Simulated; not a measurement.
# NiCOCl2, a composed functional: a self-consistent calculation at fixed positions

Program: an electronic-structure code (development build), plane waves with its own PAW datasets. The system is an isolated atom, molecule or cluster in a periodic box.

## Input

Lengths are in Å, energies in eV and positions fractional. Keys for the starting density, mixing and convergence are left out.

```yaml
crystal:
  lattice:
    - [11.751723, 0.0, 0.0]
    - [0.0, 13.016316, 0.0]
    - [0.0, 0.0, 13.550038]
  atoms:
    - { symbol: Ni, position: [0.458576339, 0.522527869, 0.440288513] }
    - { symbol: C, position: [0.426973239, 0.591228162, 0.568670733] }
    - { symbol: O, position: [0.409818641, 0.629997074, 0.644571105] }
    - { symbol: Cl, position: [0.554456874, 0.370002926, 0.476141823] }
    - { symbol: Cl, position: [0.590181359, 0.627380545, 0.355428895] }
kpoints:
  mp_grid: { grid: [1, 1, 1], shift: [0.0, 0.0, 0.0] }
magnetization:
  spin_polarized: false
scf:
  occupations: { method: gaussian, width: 0.0144 }
  lower_state_search: "off"
hamiltonian:
  pseudopotentials: { kind: paw }
  xc: { exchange: rpbe, correlation: lda }
basis:
  ecutwfc: 420
```

## Result

- Free energy: -8912.5971 eV per cell, -1782.5194 eV per atom (its zero depends on the PAW datasets)
- Energy extrapolated to zero smearing: -8912.5889 eV per cell
- Valence electrons: 42
- k-points at the start of the run: 1
- Spin: not polarised

Electrons near each atom are the smooth valence density's integral over a sphere (radii in Å: Ni 1.38, C 1.06, O 0.95, Cl 1.28). The spheres may overlap, only waves up to 11 Å⁻¹ are summed, and the values aren't ionic charges.

| Atom | Electrons |
|---|---|
| Ni 1 | 17.22 |
| C 2 | 4.65 |
| O 3 | 5.92 |
| Cl 4 | 6.08 |
| Cl 5 | 6.07 |

Long-wave Fourier components of the smooth valence density, as its integral over the cell times exp(-iG·r), in electrons:

| h k l | d, Å | Re | Im |
|---|---|---|---|
| 0 0 1 | 13.550 | -34.4 | -6.65 |
| 0 1 0 | 13.016 | -33.9 | 8.70 |
| 1 0 0 | 11.752 | -37.3 | -3.22 |
| 0 1 1 | 9.387 | 28.1 | 1.37 |
| 0 1 -1 | 9.387 | 28.6 | -10.9 |
| 1 0 1 | 8.878 | 35.5 | 9.19 |
| 1 0 -1 | 8.878 | 26.2 | -3.17 |
| 1 1 0 | 8.723 | 33.3 | -3.34 |
| 1 -1 0 | 8.723 | 27.6 | 10.8 |
| 1 1 1 | 7.334 | -30.9 | -1.80 |
| 1 1 -1 | 7.334 | -25.8 | 2.56 |
| 1 -1 1 | 7.334 | -25.9 | -16.7 |
| 1 -1 -1 | 7.334 | -20.0 | 1.99 |
| 0 0 2 | 6.775 | 17.5 | 11.2 |

This state isn't known to be the ground state.
